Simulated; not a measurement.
# ZnAlSe5, r2SCAN: a self-consistent calculation at fixed positions

Program: an electronic-structure code (development build), plane waves with its own PAW datasets. The cell is a known structure type with other elements put in, at an estimated volume. It was generated, and needn't be a real material.

## Input

Lengths are in Å, energies in eV and positions fractional. Keys for the starting density, mixing and convergence are left out.

```yaml
crystal:
  lattice:
    - [0.0, 0.0, 4.379582]
    - [4.492069, -3.784389, 2.189791]
    - [4.492069, 3.784389, -2.189791]
  atoms:
    - { symbol: Zn, position: [0.0, 0.0, 0.0] }
    - { symbol: Al, position: [0.0, 0.5, 0.5] }
    - { symbol: Se, position: [0.0, 0.74, 0.74] }
    - { symbol: Se, position: [0.0, 0.26, 0.26] }
    - { symbol: Se, position: [0.5, 0.5, 0.5] }
    - { symbol: Se, position: [0.71, 0.79, 0.21] }
    - { symbol: Se, position: [0.29, 0.21, 0.79] }
kpoints:
  mp_grid: { grid: [5, 3, 3], shift: [0.0, 0.0, 0.0] }
magnetization:
  spin_polarized: false
scf:
  occupations: { method: fermi_dirac }
  lower_state_search: "off"
hamiltonian:
  pseudopotentials: { kind: paw }
  xc: r2scan
basis:
  ecutwfc: 500
```

## Result

- Free energy: -31253.1573 eV per cell, -4464.7368 eV per atom (its zero depends on the PAW datasets)
- Energy extrapolated to zero smearing: -31253.0658 eV per cell
- Valence electrons: 95
- k-points at the start of the run: 16
- Spin: not polarised

Electrons near each atom are the smooth valence density's integral over a sphere (radii in Å: Zn 1.40, Al 1.40, Se 1.40). The spheres may overlap, only waves up to 11 Å⁻¹ are summed, and the values aren't ionic charges.

| Atom | Electrons |
|---|---|
| Zn 1 | 11.34 |
| Al 2 | 3.96 |
| Se 3 | 15.12 |
| Se 4 | 15.12 |
| Se 5 | 15.24 |
| Se 6 | 15.09 |
| Se 7 | 15.09 |

Long-wave Fourier components of the smooth valence density, as its integral over the cell times exp(-iG·r), in electrons:

| h k l | d, Å | Re | Im |
|---|---|---|---|
| 0 0 1 | 5.788 | -0.22 | 0.00 |
| 0 1 0 | 5.788 | -0.22 | 0.00 |
| 0 1 1 | 4.492 | 24.7 | 0.00 |
| 1 0 -1 | 3.937 | -5.85 | 0.00 |
| 1 1 0 | 3.937 | -5.85 | 0.00 |
| 1 0 0 | 3.791 | 16.6 | 0.00 |
| 1 1 -1 | 3.791 | 16.6 | 0.00 |
| 0 1 -1 | 3.784 | 25.8 | 0.00 |
| 1 0 -2 | 2.897 | -28.2 | 0.00 |
| 1 1 1 | 2.897 | -28.2 | 0.00 |
| 1 2 0 | 2.897 | -28.2 | 0.00 |
| 1 -1 -1 | 2.897 | -28.2 | 0.00 |
| 0 0 2 | 2.894 | -20.3 | 0.00 |
| 0 2 0 | 2.894 | -20.3 | 0.00 |

This state isn't known to be the ground state.
